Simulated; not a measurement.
# Eu2Ag2Sm2, PBE: a self-consistent calculation at fixed positions

Program: an electronic-structure code (development build), plane waves with its own PAW datasets. The cell is a known structure type with other elements put in, at an estimated volume. It was generated, and needn't be a real material.

## Input

Lengths are in Å, energies in eV and positions fractional. Keys for the starting density, mixing and convergence are left out.

```yaml
crystal:
  lattice:
    - [4.81100981, 0.0, 0.0]
    - [-2.40550441, 4.1664567, 0.0]
    - [0.0, 0.0, 8.36697345]
  atoms:
    - { symbol: Eu, position: [0.0, 0.0, 0.0], spin: 3.63 }
    - { symbol: Eu, position: [0.0, 0.0, 0.5], spin: 3.63 }
    - { symbol: Ag, position: [0.3333, 0.6667, 0.25] }
    - { symbol: Ag, position: [0.6666, 0.3333, 0.75] }
    - { symbol: Sm, position: [0.3333, 0.6667, 0.75], spin: 6.0 }
    - { symbol: Sm, position: [0.6666, 0.3333, 0.25], spin: 6.0 }
kpoints:
  mp_grid: { grid: [4, 4, 2], shift: [0.0, 0.0, 0.5] }
magnetization:
  spin_polarized: true
scf:
  occupations: { method: fermi_dirac }
  lower_state_search: "off"
hamiltonian:
  pseudopotentials: { kind: paw }
  xc: pbe
basis:
  ecutwfc: 420
```

## Result

- Free energy: -49202.9756 eV per cell, -8200.4959 eV per atom (its zero depends on the PAW datasets)
- Valence electrons: 104
- Spin: collinear
- Total spin moment of the cell: about 27.2 μB

Electrons near each atom are the smooth valence density's integral over a sphere (radii in Å: Eu 1.40, Ag 1.40, Sm 1.40). The spheres may overlap, only waves up to 11 Å⁻¹ are summed, and the values aren't ionic charges. The spin moments are the program's own, from other spheres that don't overlap.

| Atom | Electrons | Spin moment, μB |
|---|---|---|
| Eu 1 | 14.83 | 6.99 |
| Eu 2 | 14.83 | 6.99 |
| Ag 3 | 18.22 | 0.04 |
| Ag 4 | 18.22 | 0.04 |
| Sm 5 | 13.93 | 5.68 |
| Sm 6 | 13.93 | 5.68 |

Long-wave Fourier components of the smooth valence density, as its integral over the cell times exp(-iG·r), in electrons:

| h k l | d, Å | Re | Im |
|---|---|---|---|
| 0 0 2 | 4.184 | -28.5 | 0.00 |
| 1 0 0 | 4.167 | -2.02 | -0.01 |
| 1 -1 0 | 4.167 | -2.02 | -0.01 |
| 0 1 0 | 4.167 | -2.01 | 0.00 |
| 1 0 1 | 3.730 | -6.97 | 0.00 |
| 1 0 -1 | 3.730 | 6.97 | 0.00 |
| 1 -1 1 | 3.730 | 6.97 | 0.00 |
| 1 -1 -1 | 3.730 | -6.97 | 0.00 |
| 0 1 1 | 3.730 | 6.97 | 0.00 |
| 0 1 -1 | 3.730 | -6.97 | 0.00 |
| 1 0 2 | 2.952 | 40.1 | 0.01 |
| 1 0 -2 | 2.952 | 40.1 | 0.01 |
| 1 -1 2 | 2.952 | 40.1 | 0.01 |
| 1 -1 -2 | 2.952 | 40.1 | 0.01 |

This state isn't known to be the ground state. An open f shell has many self-consistent states, and a run often ends in a higher one.
